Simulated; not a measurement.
# Cs4Te4Mn2, PBE: a self-consistent calculation at fixed positions

Program: an electronic-structure code (development build), plane waves with its own PAW datasets. The cell is a slab in vacuum. It was generated, and needn't be a real material.

## Input

Lengths are in Å, energies in eV and positions fractional. Keys for the starting density, mixing and convergence are left out.

```yaml
crystal:
  lattice:
    - [8.965836, 0.0, 0.0]
    - [3.521234, -7.19118, 0.0]
    - [0.0, 0.0, 15.36975]
  atoms:
    - { symbol: Cs, position: [0.239544, 0.211985, 0.059988] }
    - { symbol: Cs, position: [0.388931, 0.963845, 0.355971] }
    - { symbol: Cs, position: [0.574311, 0.545261, 0.146669] }
    - { symbol: Cs, position: [0.052023, 0.63983, 0.267518] }
    - { symbol: Te, position: [0.459024, 0.445854, 0.370074] }
    - { symbol: Te, position: [0.161789, 0.732654, 0.041309] }
    - { symbol: Te, position: [0.974826, 0.194899, 0.246446] }
    - { symbol: Te, position: [0.651625, 0.988055, 0.167518] }
    - { symbol: Mn, position: [0.901574, 0.051165, 0.102967] }
    - { symbol: Mn, position: [0.727528, 0.129515, 0.310849] }
kpoints:
  mp_grid: { grid: [3, 3, 1], shift: [0.0, 0.5, 0.0] }
magnetization:
  spin_polarized: false
scf:
  occupations: { method: fermi_dirac }
  lower_state_search: "off"
hamiltonian:
  pseudopotentials: { kind: paw }
  xc: pbe
basis:
  ecutwfc: 420
```

## Result

- Free energy: -58400.7590 eV per cell, -5840.0759 eV per atom (its zero depends on the PAW datasets)
- Energy extrapolated to zero smearing: -58400.3777 eV per cell
- Valence electrons: 130
- k-points at the start of the run: 5
- Spin: not polarised

Electrons near each atom are the smooth valence density's integral over a sphere (radii in Å: Cs 1.40, Te 1.40, Mn 1.40). The spheres may overlap, only waves up to 11 Å⁻¹ are summed, and the values aren't ionic charges.

| Atom | Electrons |
|---|---|
| Cs 1 | 6.68 |
| Cs 2 | 6.68 |
| Cs 3 | 6.69 |
| Cs 4 | 6.69 |
| Te 5 | 14.08 |
| Te 6 | 14.07 |
| Te 7 | 14.14 |
| Te 8 | 14.14 |
| Mn 9 | 14.05 |
| Mn 10 | 14.06 |

Long-wave Fourier components of the smooth valence density, as its integral over the cell times exp(-iG·r), in electrons:

| h k l | d, Å | Re | Im |
|---|---|---|---|
| 0 0 1 | 15.370 | 25.7 | -92.4 |
| 1 0 0 | 8.052 | 4.22 | 8.94 |
| 0 0 2 | 7.685 | -22.2 | -13.1 |
| 0 1 0 | 7.191 | 23.9 | -15.2 |
| 1 1 0 | 7.148 | 35.0 | 24.7 |
| 1 0 1 | 7.133 | 40.6 | -5.08 |
| 1 0 -1 | 7.133 | 3.97 | -2.66 |
| 0 1 1 | 6.513 | -2.89 | -8.54 |
| 0 1 -1 | 6.513 | 34.4 | 30.8 |
| 1 1 1 | 6.481 | 20.6 | -16.9 |
| 1 1 -1 | 6.481 | -9.61 | 27.4 |
| 1 0 2 | 5.559 | 7.51 | -47.8 |
| 1 0 -2 | 5.559 | -9.19 | -6.81 |
| 0 1 2 | 5.251 | -0.70 | 0.23 |

This state isn't known to be the ground state.
